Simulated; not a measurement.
# NaF2H, PBE: a self-consistent calculation at fixed positions

Program: an electronic-structure code (development build), plane waves with its own PAW datasets. The cell is strained, with displaced atoms. It was generated, and needn't be a real material.

## Input

Lengths are in Å, energies in eV and positions fractional. Keys for the starting density, mixing and convergence are left out.

```yaml
crystal:
  lattice:
    - [-0.003768, -1.820322, 2.855037]
    - [1.1228, -1.407493, -2.861284]
    - [5.03146, 0.067125, 0.035588]
  atoms:
    - { symbol: Na, position: [0.998585, 0.987949, 0.031265] }
    - { symbol: F, position: [0.545195, 0.131924, 0.253156] }
    - { symbol: F, position: [0.43374, 0.796573, 0.753533] }
    - { symbol: H, position: [0.527682, 0.012674, 0.489392] }
kpoints:
  mp_grid: { grid: [6, 7, 4], shift: [0.0, 0.5, 0.0] }
magnetization:
  spin_polarized: false
scf:
  occupations: { method: fermi_dirac }
  lower_state_search: "off"
hamiltonian:
  pseudopotentials: { kind: paw }
  xc: pbe
basis:
  ecutwfc: 420
```

## Result

- Free energy: -3122.2661 eV per cell, -780.5665 eV per atom (its zero depends on the PAW datasets)
- Energy extrapolated to zero smearing: -3122.2661 eV per cell
- Valence electrons: 24
- k-points at the start of the run: 86
- Spin: not polarised

Electrons near each atom are the smooth valence density's integral over a sphere (radii in Å: Na 1.40, F 0.96, H 0.66). The spheres may overlap, only waves up to 11 Å⁻¹ are summed, and the values aren't ionic charges.

| Atom | Electrons |
|---|---|
| Na 1 | 8.50 |
| F 2 | 6.80 |
| F 3 | 6.74 |
| H 4 | 0.82 |

Long-wave Fourier components of the smooth valence density, as its integral over the cell times exp(-iG·r), in electrons:

| h k l | d, Å | Re | Im |
|---|---|---|---|
| 0 0 1 | 4.682 | 6.88 | -1.47 |
| 1 0 0 | 2.899 | -4.01 | -0.55 |
| 0 1 1 | 2.868 | -3.09 | -2.68 |
| 1 -1 0 | 2.863 | -1.99 | 0.91 |
| 0 1 0 | 2.742 | 11.9 | 1.62 |
| 1 0 1 | 2.702 | 10.2 | -1.06 |
| 1 -1 -1 | 2.690 | 13.3 | -0.15 |
| 0 0 2 | 2.341 | -3.57 | -1.84 |
| 1 0 -1 | 2.281 | 2.93 | 0.84 |
| 1 -1 1 | 2.252 | 0.18 | -0.47 |
| 0 1 2 | 2.229 | 1.44 | -2.56 |
| 0 1 -1 | 2.059 | 11.9 | 3.27 |
| 1 -1 -2 | 2.018 | 11.0 | 1.10 |
| 1 0 2 | 2.015 | 12.3 | -1.84 |

This state isn't known to be the ground state.
